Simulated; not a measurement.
# EuSe, a composed functional: a self-consistent calculation at fixed positions

Program: an electronic-structure code (development build), plane waves with its own PAW datasets. The cell is a known structure type with other elements put in, at an estimated volume. It was generated, and needn't be a real material.

## Input

Lengths are in Å, energies in eV and positions fractional. Keys for the starting density, mixing and convergence are left out.

```yaml
crystal:
  lattice:
    - [0.0, 3.024948, 3.024948]
    - [3.024948, 0.0, 3.024948]
    - [3.024948, 3.024948, 0.0]
  atoms:
    - { symbol: Eu, position: [0.0, 0.0, 0.0] }
    - { symbol: Se, position: [0.5, 0.5, 0.5] }
kpoints:
  mp_grid: { grid: [3, 3, 3], shift: [0, 0, 0] }
magnetization:
  spin_polarized: false
scf:
  occupations: { method: fermi_dirac, width: 0.0209 }
hamiltonian:
  pseudopotentials: { kind: paw }
  xc:
    exchange: pbe
    correlation: pbe
    exx: { coeff: 0.406, omega: 0.176 }
basis:
  ecutwfc: 420
```

## Result

The hybrid ran on the mesh above. Its free energy and density were then corrected to a 5×5×5 mesh, by adding the change that a PBE run showed between the two meshes.

- Free energy: -14237.2625 eV per cell, -7118.6312 eV per atom (its zero depends on the PAW datasets)
- Valence electrons: 33
- Spin: not polarised

Electrons near each atom are the smooth valence density's integral over a sphere (radii in Å: Eu 1.40, Se 1.40). The spheres may overlap, only waves up to 11 Å⁻¹ are summed, and the values aren't ionic charges.

| Atom | Electrons |
|---|---|
| Eu 1 | 14.52 |
| Se 2 | 15.15 |

Long-wave Fourier components of the smooth valence density, as its integral over the cell times exp(-iG·r), in electrons:

| h k l | d, Å | Re | Im |
|---|---|---|---|
| 0 1 0 | 3.493 | -1.21 | 0.00 |
| 1 0 0 | 3.493 | -1.25 | 0.00 |
| 0 0 1 | 3.493 | -1.25 | 0.00 |
| 1 1 1 | 3.493 | -1.28 | 0.00 |
| 0 1 1 | 3.025 | 20.5 | 0.00 |
| 1 0 1 | 3.025 | 20.4 | 0.00 |
| 1 1 0 | 3.025 | 20.5 | 0.00 |
| 0 1 -1 | 2.139 | 14.7 | 0.00 |
| 1 0 -1 | 2.139 | 14.7 | 0.00 |
| 1 1 2 | 2.139 | 14.7 | 0.00 |
| 1 2 1 | 2.139 | 14.7 | 0.00 |
| 1 -1 0 | 2.139 | 14.7 | 0.00 |
| 2 1 1 | 2.139 | 14.7 | 0.00 |
| 0 2 1 | 1.824 | -2.03 | 0.00 |

A later search on this cell and these settings reached a lower state, so the state above isn't the ground state.
